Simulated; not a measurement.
# S4PdGa2, PBE +U with spin-orbit coupling: a self-consistent calculation at fixed positions

Program: an electronic-structure code (development build), plane waves with its own PAW datasets. The cell is a known structure type with other elements put in, at an estimated volume. It was generated, and needn't be a real material.

## Input

Lengths are in Å, energies in eV and positions fractional. Keys for the starting density, mixing and convergence are left out.

```yaml
crystal:
  lattice:
    - [0.0, 5.469242, 0.0]
    - [5.469242, 0.0, 0.0]
    - [2.734621, 2.734621, -5.184025]
  atoms:
    - { symbol: S, position: [0.382, 0.361, 0.766] }
    - { symbol: S, position: [0.639, 0.148, 0.234] }
    - { symbol: S, position: [0.852, 0.873, 0.766] }
    - { symbol: S, position: [0.127, 0.618, 0.234] }
    - { symbol: Pd, position: [0.25, 0.75, 0.5], spin: 1, spin_axis: [0.42282, 0.42282, -0.80153] }
    - { symbol: Ga, position: [0.75, 0.25, 0.5] }
    - { symbol: Ga, position: [0.0, 0.0, 0.0] }
kpoints:
  mp_grid: { grid: [4, 4, 4], shift: [0.0, 0.0, 0.5] }
magnetization:
  noncollinear: true
  spin_orbit: true
scf:
  occupations: { method: cold, width: 0.1447 }
hamiltonian:
  pseudopotentials: { kind: paw_fr }
  xc: pbe
  hubbard:
    projectors: all-electron-ortho-atomic
    sites: [{ species: Pd, l: d, u_eff: 1.48 }]
basis:
  ecutwfc: 420
```

## Result

- Free energy: -18151.6524 eV per cell, -2593.0932 eV per atom (its zero depends on the PAW datasets)
- Energy extrapolated to zero smearing: -18151.6559 eV per cell
- Valence electrons: 68
- k-points at the start of the run: 64
- Spin: spinor wavefunctions
- Total spin moment of the cell: about (0.0, 0.0, -2.0) μB

Electrons near each atom are the smooth valence density's integral over a sphere (radii in Å: S 1.32, Pd 1.40, Ga 1.40). The spheres may overlap, only waves up to 11 Å⁻¹ are summed, and the values aren't ionic charges. The spin moments are the program's own, under a smooth weight round each atom that overlaps its neighbours', so an atom can show some of a neighbour's spin and they needn't add up to the total.

| Atom | Electrons | Spin moment (x, y, z), μB |
|---|---|---|
| S 1 | 5.33 | 0.00, 0.00, -0.18 |
| S 2 | 5.33 | 0.00, 0.00, -0.18 |
| S 3 | 5.33 | 0.00, 0.00, -0.18 |
| S 4 | 5.33 | 0.00, 0.00, -0.18 |
| Pd 5 | 17.21 | 0.00, 0.00, -0.75 |
| Ga 6 | 12.28 | 0.00, 0.00, -0.03 |
| Ga 7 | 12.27 | 0.00, 0.00, -0.03 |

Eigenvalues of the Hubbard occupation matrices (spin and orbital together):

- Pd 5 4d: 0.59 0.72 0.84 0.98 0.98 0.98 0.98 0.98 0.99 0.99

Long-wave Fourier components of the smooth valence density, as its integral over the cell times exp(-iG·r), in electrons:

| h k l | d, Å | Re | Im |
|---|---|---|---|
| 0 0 1 | 5.184 | -13.5 | 0.00 |
| 0 1 0 | 4.838 | 10.5 | 3.28 |
| 1 0 0 | 4.838 | 10.5 | -3.28 |
| 0 1 1 | 4.838 | 10.5 | -3.28 |
| 1 0 1 | 4.838 | 10.5 | 3.28 |
| 1 1 1 | 3.867 | -13.6 | 0.00 |
| 1 -1 0 | 3.867 | -13.6 | 0.00 |
| 1 1 0 | 3.100 | 30.3 | 10.9 |
| 1 -1 1 | 3.100 | 30.3 | 10.9 |
| 1 -1 -1 | 3.100 | 30.3 | -10.9 |
| 1 1 2 | 3.100 | 30.3 | -10.9 |
| 0 1 2 | 2.922 | 8.93 | 3.03 |
| 0 1 -1 | 2.922 | 8.93 | -3.03 |
| 1 0 2 | 2.922 | 8.93 | -3.03 |

This state isn't known to be the ground state.
